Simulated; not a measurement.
# LaBi2Si2, r2SCAN: a self-consistent calculation at fixed positions

Program: an electronic-structure code (development build), plane waves with its own PAW datasets. The cell is a known structure type with other elements put in, at an estimated volume, with no exact symmetry. It was generated, and needn't be a real material.

## Input

Lengths are in Å, energies in eV and positions fractional. Keys for the starting density, mixing and convergence are left out.

```yaml
crystal:
  lattice:
    - [-0.13171399, 4.74896532, 0.01399905]
    - [4.8091048, -0.13171399, 0.02282202]
    - [2.31238063, 2.29248392, -5.74634476]
  atoms:
    - { symbol: La, position: [0.993449, 0.01339, 0.995271] }
    - { symbol: Bi, position: [0.782838, 0.190566, 0.531072] }
    - { symbol: Bi, position: [0.240336, 0.745845, 0.502328] }
    - { symbol: Si, position: [0.406788, 0.38555, 0.184942] }
    - { symbol: Si, position: [0.636316, 0.627552, 0.734393] }
kpoints:
  mp_grid: { grid: [4, 4, 3], shift: [0.0, 0.0, 0.5] }
magnetization:
  spin_polarized: false
scf:
  occupations: { method: fermi_dirac }
  lower_state_search: "off"
hamiltonian:
  pseudopotentials: { kind: paw }
  xc: r2scan
basis:
  ecutwfc: 500
```

## Result

- Free energy: -32363.6806 eV per cell, -6472.7361 eV per atom (its zero depends on the PAW datasets)
- Energy extrapolated to zero smearing: -32363.6255 eV per cell
- Valence electrons: 49
- k-points at the start of the run: 26
- Spin: not polarised

Electrons near each atom are the smooth valence density's integral over a sphere (radii in Å: La 1.40, Bi 1.40, Si 1.40). The spheres may overlap, only waves up to 11 Å⁻¹ are summed, and the values aren't ionic charges.

| Atom | Electrons |
|---|---|
| La 1 | 8.12 |
| Bi 2 | 13.02 |
| Bi 3 | 12.96 |
| Si 4 | 3.08 |
| Si 5 | 3.38 |

Long-wave Fourier components of the smooth valence density, as its integral over the cell times exp(-iG·r), in electrons:

| h k l | d, Å | Re | Im |
|---|---|---|---|
| 0 0 1 | 5.764 | -15.5 | 3.03 |
| 0 1 0 | 4.449 | 6.86 | 0.27 |
| 0 1 1 | 4.419 | 1.12 | -1.26 |
| 1 0 0 | 4.396 | 5.97 | 0.53 |
| 1 0 1 | 4.377 | -1.76 | 0.92 |
| 1 -1 0 | 3.472 | -8.80 | 5.04 |
| 1 1 1 | 3.286 | -10.2 | -0.23 |
| 0 1 -1 | 3.015 | 1.15 | -2.09 |
| 1 0 -1 | 2.995 | 4.30 | -0.49 |
| 0 1 2 | 2.987 | 4.63 | 0.38 |
| 1 -1 1 | 2.978 | 17.5 | -4.63 |
| 1 0 2 | 2.977 | 9.43 | -0.58 |
| 1 -1 -1 | 2.971 | 19.3 | -2.35 |
| 0 0 2 | 2.882 | 16.6 | -3.79 |

This state isn't known to be the ground state.
